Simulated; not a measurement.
# O6CoReSr2, a composed functional: a self-consistent calculation at fixed positions

Program: an electronic-structure code (development build), plane waves with its own PAW datasets. The cell matches entry 4031263 of the Crystallography Open Database, at 1.041 times its volume per atom.

## Input

Lengths are in Å, energies in eV and positions fractional. Keys for the starting density, mixing and convergence are left out.

```yaml
crystal:
  lattice:
    - [0.0, 5.637896, 0.0]
    - [5.637896, 0.0, 0.0]
    - [2.818948, 2.818948, -4.029255]
  atoms:
    - { symbol: O, position: [0.2282, 0.2897, 0.0] }
    - { symbol: O, position: [0.2897, 0.7718, 0.0] }
    - { symbol: O, position: [0.7718, 0.7103, 0.0] }
    - { symbol: O, position: [0.7103, 0.2282, 0.0] }
    - { symbol: Co, position: [0.0, 0.0, 0.0] }
    - { symbol: Re, position: [0.5, 0.5, 0.0] }
    - { symbol: Sr, position: [0.75, 0.25, 0.5] }
    - { symbol: Sr, position: [0.25, 0.75, 0.5] }
    - { symbol: O, position: [0.2575, 0.2575, 0.485] }
    - { symbol: O, position: [0.7425, 0.7425, 0.515] }
kpoints:
  mp_grid: { grid: [4, 4, 5], shift: [0.5, 0.5, 0.5] }
magnetization:
  spin_polarized: false
scf:
  occupations: { method: fermi_dirac }
  lower_state_search: "off"
hamiltonian:
  pseudopotentials: { kind: paw }
  xc: { exchange: rpw86, correlation: lda }
basis:
  ecutwfc: 420
```

## Result

- Free energy: -26953.8308 eV per cell, -2695.3831 eV per atom (its zero depends on the PAW datasets)
- Energy extrapolated to zero smearing: -26953.7013 eV per cell
- Valence electrons: 88
- k-points at the start of the run: 40
- Spin: not polarised

Electrons near each atom are the smooth valence density's integral over a sphere (radii in Å: O 0.95, Co 1.39, Re 1.40, Sr 1.40). The spheres may overlap, only waves up to 11 Å⁻¹ are summed, and the values aren't ionic charges.

| Atom | Electrons |
|---|---|
| O 1 | 5.76 |
| O 2 | 5.76 |
| O 3 | 5.76 |
| O 4 | 5.76 |
| Co 5 | 16.63 |
| Re 6 | 14.38 |
| Sr 7 | 8.01 |
| Sr 8 | 8.01 |
| O 9 | 5.75 |
| O 10 | 5.75 |

Long-wave Fourier components of the smooth valence density, as its integral over the cell times exp(-iG·r), in electrons:

| h k l | d, Å | Re | Im |
|---|---|---|---|
| 0 1 0 | 4.620 | 1.90 | 0.00 |
| 0 1 1 | 4.620 | 1.90 | 0.00 |
| 1 0 0 | 4.620 | 1.90 | 0.00 |
| 1 0 1 | 4.620 | 1.90 | 0.00 |
| 0 0 1 | 4.029 | 22.4 | 0.00 |
| 1 1 1 | 3.987 | 21.6 | 0.00 |
| 1 -1 0 | 3.987 | 21.6 | 0.00 |
| 1 1 0 | 2.834 | 19.0 | 0.00 |
| 1 1 2 | 2.834 | 19.0 | 0.00 |
| 1 -1 1 | 2.834 | 19.0 | 0.00 |
| 1 -1 -1 | 2.834 | 19.0 | 0.00 |
| 0 2 1 | 2.819 | 20.9 | 0.00 |
| 2 0 1 | 2.819 | 20.9 | 0.00 |
| 0 1 2 | 2.425 | 5.14 | 0.00 |

This state isn't known to be the ground state.
